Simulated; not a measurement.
# OLa, revPBE0: a self-consistent calculation at fixed positions

Program: an electronic-structure code (development build), plane waves with its own PAW datasets. The cell is a known structure type with other elements put in, then strained and with its atoms displaced. It was generated, and needn't be a real material.

## Input

Lengths are in Å, energies in eV and positions fractional. Keys for the starting density, mixing and convergence are left out.

```yaml
crystal:
  lattice:
    - [-0.052481, 2.546463, 2.596411]
    - [2.523125, -0.068916, 2.612846]
    - [2.515527, 2.5553, -0.061318]
  atoms:
    - { symbol: O, position: [0.001955, 0.980915, 0.050538] }
    - { symbol: La, position: [0.511908, 0.489882, 0.495848] }
kpoints:
  mp_grid: { grid: [4, 4, 4], shift: [0, 0, 0] }
magnetization:
  spin_polarized: false
scf:
  occupations: { method: fermi_dirac }
hamiltonian:
  pseudopotentials: { kind: paw }
  xc: revpbe0
basis:
  ecutwfc: 420
```

## Result

The hybrid ran on the mesh above. Its free energy and density were then corrected to a 6×6×6 mesh, by adding the change that a revPBE run showed between the two meshes.

- Free energy: -6829.7776 eV per cell, -3414.8888 eV per atom (its zero depends on the PAW datasets)
- Valence electrons: 17
- k-points at the start of the run: 36
- Spin: not polarised

Electrons near each atom are the smooth valence density's integral over a sphere (radii in Å: O 0.95, La 1.40). The spheres may overlap, only waves up to 11 Å⁻¹ are summed, and the values aren't ionic charges.

| Atom | Electrons |
|---|---|
| O 1 | 5.68 |
| La 2 | 8.30 |

Long-wave Fourier components of the smooth valence density, as its integral over the cell times exp(-iG·r), in electrons:

| h k l | d, Å | Re | Im |
|---|---|---|---|
| 0 1 0 | 3.023 | 0.47 | 0.29 |
| 0 0 1 | 3.010 | 0.29 | -1.52 |
| 1 0 0 | 2.999 | 0.54 | 0.25 |
| 1 1 1 | 2.918 | 0.54 | -0.98 |
| 1 1 0 | 2.634 | 7.23 | 0.41 |
| 1 0 1 | 2.584 | 6.82 | -1.47 |
| 0 1 1 | 2.545 | 6.80 | -0.54 |
| 0 1 -1 | 1.873 | 3.51 | 1.21 |
| 1 0 -1 | 1.847 | 3.49 | 0.72 |
| 1 -1 0 | 1.835 | 3.53 | -0.47 |
| 2 1 1 | 1.817 | 3.40 | -0.63 |
| 1 2 1 | 1.814 | 3.43 | -0.17 |
| 1 1 2 | 1.792 | 2.98 | -1.26 |
| 1 1 -1 | 1.598 | 1.51 | 0.84 |

This state isn't known to be the ground state.
